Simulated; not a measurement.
# Co2Sb4, PBE0: a self-consistent calculation at fixed positions

Program: an electronic-structure code (development build), plane waves with its own PAW datasets. The cell is a known structure type with other elements put in, then strained and with its atoms displaced. It was generated, and needn't be a real material.

## Input

Lengths are in Å, energies in eV and positions fractional. Keys for the starting density, mixing and convergence are left out.

```yaml
crystal:
  lattice:
    - [5.785745, 0.20761, 0.159828]
    - [0.232828, 6.269716, 0.019334]
    - [0.085374, 0.009209, 2.969861]
  atoms:
    - { symbol: Co, position: [0.006956, 0.99469, 0.947484] }
    - { symbol: Co, position: [0.512436, 0.518819, 0.499056] }
    - { symbol: Sb, position: [0.231641, 0.374468, 0.9735] }
    - { symbol: Sb, position: [0.786959, 0.677287, 0.949839] }
    - { symbol: Sb, position: [0.672515, 0.147286, 0.410368] }
    - { symbol: Sb, position: [0.344738, 0.84834, 0.577429] }
kpoints:
  mp_grid: { grid: [2, 2, 5], shift: [0, 0, 0] }
magnetization:
  spin_polarized: false
scf:
  occupations: { method: gaussian, width: 0.0648 }
hamiltonian:
  pseudopotentials: { kind: paw }
  xc: pbe0
basis:
  ecutwfc: 420
```

## Result

The hybrid ran on the mesh above. Its free energy and density were then corrected to a 3×3×6 mesh, by adding the change that a PBE run showed between the two meshes.

- Free energy: -36197.8826 eV per cell, -6032.9804 eV per atom (its zero depends on the PAW datasets)
- Valence electrons: 94
- k-points at the start of the run: 12
- Spin: not polarised

Electrons near each atom are the smooth valence density's integral over a sphere (radii in Å: Co 1.39, Sb 1.40). The spheres may overlap, only waves up to 11 Å⁻¹ are summed, and the values aren't ionic charges.

| Atom | Electrons |
|---|---|
| Co 1 | 17.04 |
| Co 2 | 17.71 |
| Sb 3 | 13.28 |
| Sb 4 | 13.37 |
| Sb 5 | 13.35 |
| Sb 6 | 13.51 |

Long-wave Fourier components of the smooth valence density, as the integral over the cell of the density times exp(-iG·r), in electrons:

| h k l | d, Å | Re | Im |
|---|---|---|---|
| 0 1 0 | 6.257 | 0.52 | 5.03 |
| 1 0 0 | 5.767 | -8.59 | 0.98 |
| 1 1 0 | 4.403 | 18.0 | 1.10 |
| 1 -1 0 | 4.095 | 22.3 | 2.54 |
| 0 2 0 | 3.129 | 14.5 | -0.43 |
| 0 0 1 | 2.966 | 1.07 | 7.66 |
| 2 0 0 | 2.884 | 0.77 | -0.25 |
| 1 2 0 | 2.838 | 30.6 | -1.77 |
| 1 0 1 | 2.700 | 39.3 | 2.59 |
| 2 1 0 | 2.694 | -11.4 | 2.96 |
| 0 1 1 | 2.684 | -1.96 | 1.32 |
| 0 1 -1 | 2.677 | 13.9 | -1.64 |
| 1 -2 0 | 2.670 | -25.7 | -6.56 |
| 1 0 -1 | 2.580 | 26.4 | -6.35 |

This state isn't known to be the ground state. Spin polarisation was switched off, and a magnetic state may lie much lower.
